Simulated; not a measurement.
# CI4, PBEsol: a self-consistent calculation at fixed positions

Program: an electronic-structure code (development build), plane waves with its own PAW datasets. The system is an isolated atom, molecule or cluster in a periodic box.

## Input

Lengths are in Å, energies in eV and positions fractional. Keys for the starting density, mixing and convergence are left out.

```yaml
crystal:
  lattice:
    - [15.050028, 0.0, 0.0]
    - [0.0, 15.210553, 0.0]
    - [0.0, 0.0, 14.849523]
  atoms:
    - { symbol: C, position: [0.519325349, 0.487144801, 0.503735728] }
    - { symbol: I, position: [0.548930359, 0.613852834, 0.560736898] }
    - { symbol: I, position: [0.537851181, 0.386147166, 0.604464617] }
    - { symbol: I, position: [0.390265849, 0.484926431, 0.44996163] }
    - { symbol: I, position: [0.609734151, 0.46535283, 0.395535383] }
kpoints:
  mp_grid: { grid: [1, 1, 1], shift: [0.0, 0.0, 0.0] }
magnetization:
  spin_polarized: false
scf:
  occupations: { method: fixed }
  lower_state_search: "off"
hamiltonian:
  pseudopotentials: { kind: paw }
  xc: pbesol
basis:
  ecutwfc: 420
```

## Result

- Free energy: -29972.5615 eV per cell, -5994.5123 eV per atom (its zero depends on the PAW datasets)
- Valence electrons: 72
- k-points at the start of the run: 1
- Spin: not polarised

Electrons near each atom are the smooth valence density's integral over a sphere (radii in Å: C 1.06, I 1.40). The spheres may overlap, only waves up to 11 Å⁻¹ are summed, and the values aren't ionic charges.

| Atom | Electrons |
|---|---|
| C 1 | 3.73 |
| I 2 | 15.12 |
| I 3 | 15.11 |
| I 4 | 15.15 |
| I 5 | 15.14 |

Long-wave Fourier components of the smooth valence density, as its integral over the cell times exp(-iG·r), in electrons:

| h k l | d, Å | Re | Im |
|---|---|---|---|
| 0 1 0 | 15.211 | -61.6 | -5.45 |
| 1 0 0 | 15.050 | -61.4 | 9.38 |
| 0 0 1 | 14.850 | -61.3 | 1.14 |
| 1 1 0 | 10.698 | 52.5 | -2.48 |
| 1 -1 0 | 10.698 | 51.4 | -11.2 |
| 0 1 1 | 10.626 | 52.5 | 5.56 |
| 0 1 -1 | 10.626 | 52.7 | 0.66 |
| 1 0 1 | 10.570 | 51.2 | -10.3 |
| 1 0 -1 | 10.570 | 53.3 | -2.53 |
| 1 1 1 | 8.680 | -44.5 | 1.70 |
| 1 1 -1 | 8.680 | -43.9 | 2.32 |
| 1 -1 1 | 8.680 | -43.8 | 7.71 |
| 1 -1 -1 | 8.680 | -45.1 | 5.55 |
| 0 2 0 | 7.605 | 37.0 | 9.93 |

This state isn't known to be the ground state.
